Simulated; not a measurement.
# Cl6Fe2, LDA +U with spin-orbit coupling: a self-consistent calculation at fixed positions

Program: an electronic-structure code (development build), plane waves with its own PAW datasets. The cell matches entry 1535681 of the Crystallography Open Database, at 1.013 times its volume per atom.

## Input

Lengths are in Å, energies in eV and positions fractional. Keys for the starting density, mixing and convergence are left out.

```yaml
crystal:
  lattice:
    - [6.081939, 0.0, 0.0]
    - [-3.04097, 5.267114, 0.0]
    - [0.0, -3.511406, 5.827183]
  atoms:
    - { symbol: Cl, position: [0.07748, 0.51329, 0.2339] }
    - { symbol: Cl, position: [0.72061, 0.79809, 0.2339] }
    - { symbol: Cl, position: [0.43581, 0.15642, 0.2339] }
    - { symbol: Cl, position: [0.92252, 0.48671, 0.7661] }
    - { symbol: Cl, position: [0.27939, 0.20191, 0.7661] }
    - { symbol: Cl, position: [0.56419, 0.84358, 0.7661] }
    - { symbol: Fe, position: [0.33348, 0.66696, 0.00044], spin: 4, spin_axis: [0.0, -0.51613, 0.85651] }
    - { symbol: Fe, position: [0.66652, 0.33304, 0.99956], spin: -4, spin_axis: [0.0, -0.51613, 0.85651] }
kpoints:
  mp_grid: { grid: [4, 4, 3], shift: [0.0, 0.5, 0.0] }
magnetization:
  noncollinear: true
  spin_orbit: true
scf:
  occupations: { method: cold, width: 0.0122 }
hamiltonian:
  pseudopotentials: { kind: paw_fr }
  xc: lda
  hubbard:
    projectors: all-electron-ortho-atomic
    sites: [{ species: Fe, l: d, u_eff: 2.23 }]
basis:
  ecutwfc: 420
```

## Result

- Free energy: -15107.5510 eV per cell, -1888.4439 eV per atom (its zero depends on the PAW datasets)
- Energy extrapolated to zero smearing: -15107.5510 eV per cell
- Valence electrons: 74
- k-points at the start of the run: 48
- Spin: spinor wavefunctions
- Total spin moment of the cell: about (0.0, 0.0, 0.0) μB

Electrons near each atom are the smooth valence density's integral over a sphere (radii in Å: Cl 1.28, Fe 1.40). The spheres may overlap, only waves up to 11 Å⁻¹ are summed, and the values aren't ionic charges. The spin moments are the program's own, under a smooth weight round each atom that overlaps its neighbours', so an atom can show some of a neighbour's spin and they needn't add up to the total.

| Atom | Electrons | Spin moment (x, y, z), μB |
|---|---|---|
| Cl 1 | 6.18 | 0.00, 0.00, 0.00 |
| Cl 2 | 6.18 | 0.00, 0.00, 0.00 |
| Cl 3 | 6.18 | 0.00, 0.00, 0.00 |
| Cl 4 | 6.18 | 0.00, 0.00, 0.00 |
| Cl 5 | 6.18 | 0.00, 0.00, 0.00 |
| Cl 6 | 6.18 | 0.00, 0.00, 0.00 |
| Fe 7 | 15.28 | 0.01, -1.35, 3.45 |
| Fe 8 | 15.28 | -0.01, 1.35, -3.45 |

Eigenvalues of the Hubbard occupation matrices (spin and orbital together):

- Fe 7 3d: 0.12 0.13 0.14 0.35 0.35 0.99 0.99 1.00 1.00 1.00
- Fe 8 3d: 0.12 0.13 0.14 0.35 0.35 0.99 0.99 1.00 1.00 1.00

Long-wave Fourier components of the smooth valence density, as its integral over the cell times exp(-iG·r), in electrons:

| h k l | d, Å | Re | Im |
|---|---|---|---|
| 0 0 1 | 5.827 | 31.9 | 0.00 |
| 1 -1 0 | 5.043 | -16.1 | 0.00 |
| 1 0 0 | 5.043 | -16.1 | 0.00 |
| 0 1 -1 | 5.043 | -16.1 | 0.00 |
| 0 1 0 | 4.511 | -14.7 | 0.00 |
| 1 -1 1 | 4.511 | -14.7 | 0.00 |
| 1 0 -1 | 4.511 | -14.7 | 0.00 |
| 1 -1 -1 | 3.363 | -11.1 | 0.00 |
| 1 0 1 | 3.363 | -11.1 | 0.00 |
| 0 1 -2 | 3.363 | -11.1 | 0.00 |
| 1 -2 1 | 3.041 | 12.1 | 0.00 |
| 1 1 -1 | 3.041 | 12.1 | 0.00 |
| 2 -1 0 | 3.041 | 12.1 | 0.00 |
| 0 0 2 | 2.914 | 2.61 | 0.00 |

This state isn't known to be the ground state.
